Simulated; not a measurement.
# PbF2, HSE06: a self-consistent calculation at fixed positions

Program: an electronic-structure code (development build), plane waves with its own PAW datasets. The cell is a known structure type with other elements put in, at an estimated volume. It was generated, and needn't be a real material.

## Input

Lengths are in Å, energies in eV and positions fractional. Keys for the starting density, mixing and convergence are left out.

```yaml
crystal:
  lattice:
    - [0.0, 2.863179, 2.863179]
    - [2.863179, 0.0, 2.863179]
    - [2.863179, 2.863179, 0.0]
  atoms:
    - { symbol: Pb, position: [0.0, 0.0, 0.0] }
    - { symbol: F, position: [0.25, 0.25, 0.25] }
    - { symbol: F, position: [0.75, 0.75, 0.75] }
kpoints:
  mp_grid: { grid: [3, 3, 3], shift: [0, 0, 0] }
magnetization:
  spin_polarized: false
scf:
  occupations: { method: fermi_dirac, width: 0.0103 }
hamiltonian:
  pseudopotentials: { kind: paw }
  xc: hse06
basis:
  ecutwfc: 420
```

## Result

The hybrid ran on the mesh above. Its free energy and density were then corrected to a 5×5×5 mesh, by adding the change that a PBE run showed between the two meshes.

- Free energy: -13527.5531 eV per cell, -4509.1844 eV per atom (its zero depends on the PAW datasets)
- Valence electrons: 28
- k-points at the start of the run: 4
- Spin: not polarised

Electrons near each atom are the smooth valence density's integral over a sphere (radii in Å: Pb 1.40, F 0.96). The spheres may overlap, only waves up to 11 Å⁻¹ are summed, and the values aren't ionic charges.

| Atom | Electrons |
|---|---|
| Pb 1 | 11.80 |
| F 2 | 6.75 |
| F 3 | 6.75 |

Long-wave Fourier components of the smooth valence density, as its integral over the cell times exp(-iG·r), in electrons:

| h k l | d, Å | Re | Im |
|---|---|---|---|
| 0 0 1 | 3.306 | 8.21 | 0.00 |
| 0 1 0 | 3.306 | 8.21 | 0.00 |
| 1 0 0 | 3.306 | 8.21 | 0.00 |
| 1 1 1 | 3.306 | 8.21 | 0.00 |
| 0 1 1 | 2.863 | -3.69 | 0.00 |
| 1 0 1 | 2.863 | -3.69 | 0.00 |
| 1 1 0 | 2.863 | -3.69 | 0.00 |
| 0 1 -1 | 2.025 | 12.6 | 0.00 |
| 1 0 -1 | 2.025 | 12.6 | 0.00 |
| 1 1 2 | 2.025 | 12.6 | 0.00 |
| 1 -1 0 | 2.025 | 12.6 | 0.00 |
| 1 2 1 | 2.025 | 12.6 | 0.00 |
| 2 1 1 | 2.025 | 12.6 | 0.00 |
| 0 1 2 | 1.727 | 3.24 | 0.00 |

This state isn't known to be the ground state.
